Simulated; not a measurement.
# Sr2, PBE: a self-consistent calculation at fixed positions

Program: an electronic-structure code (development build), plane waves with its own PAW datasets. The system is an isolated atom, molecule or cluster in a periodic box.

## Input

Lengths are in Å, energies in eV and positions fractional. Keys for the starting density, mixing and convergence are left out.

```yaml
crystal:
  lattice:
    - [13.913764, 0.0, 0.0]
    - [0.0, 13.913764, 0.0]
    - [0.0, 0.0, 13.913764]
  atoms:
    - { symbol: Sr, position: [0.5, 0.5, 0.380487659], spin: 0.5 }
    - { symbol: Sr, position: [0.5, 0.5, 0.619512341], spin: 0.5 }
kpoints:
  mp_grid: { grid: [1, 1, 1], shift: [0.0, 0.0, 0.0] }
magnetization:
  spin_polarized: true
scf:
  occupations: { method: fermi_dirac }
hamiltonian:
  pseudopotentials: { kind: paw }
  xc: pbe
basis:
  ecutwfc: 420
total_charge: 1
```

## Result

- Free energy: -7081.8874 eV per cell, -3540.9437 eV per atom (its zero depends on the PAW datasets)
- Energy extrapolated to zero smearing: -7081.7810 eV per cell
- Valence electrons: 19
- k-points at the start of the run: 1
- Spin: collinear
- Total spin moment of the cell: about 0.8 μB

Electrons near each atom are the smooth valence density's integral over a sphere (radii in Å: Sr 1.40). The spheres may overlap, only waves up to 11 Å⁻¹ are summed, and the values aren't ionic charges. The spin moments are the program's own, from other spheres that don't overlap.

| Atom | Electrons | Spin moment, μB |
|---|---|---|
| Sr 1 | 7.96 | 0.14 |
| Sr 2 | 7.96 | 0.14 |

Long-wave Fourier components of the smooth valence density, as its integral over the cell times exp(-iG·r), in electrons:

| h k l | d, Å | Re | Im |
|---|---|---|---|
| 0 0 1 | 13.914 | -13.6 | 0.00 |
| 0 1 0 | 13.914 | -18.2 | 0.00 |
| 1 0 0 | 13.914 | -18.2 | 0.00 |
| 0 1 1 | 9.838 | 13.0 | 0.00 |
| 0 1 -1 | 9.838 | 13.0 | 0.00 |
| 1 0 1 | 9.838 | 13.0 | 0.00 |
| 1 0 -1 | 9.838 | 13.0 | 0.00 |
| 1 1 0 | 9.838 | 17.4 | 0.00 |
| 1 -1 0 | 9.838 | 17.4 | 0.00 |
| 1 1 1 | 8.033 | -12.4 | 0.00 |
| 1 1 -1 | 8.033 | -12.4 | 0.00 |
| 1 -1 1 | 8.033 | -12.4 | 0.00 |
| 1 -1 -1 | 8.033 | -12.4 | 0.00 |
| 0 0 2 | 6.957 | 1.82 | 0.00 |

This state isn't known to be the ground state.
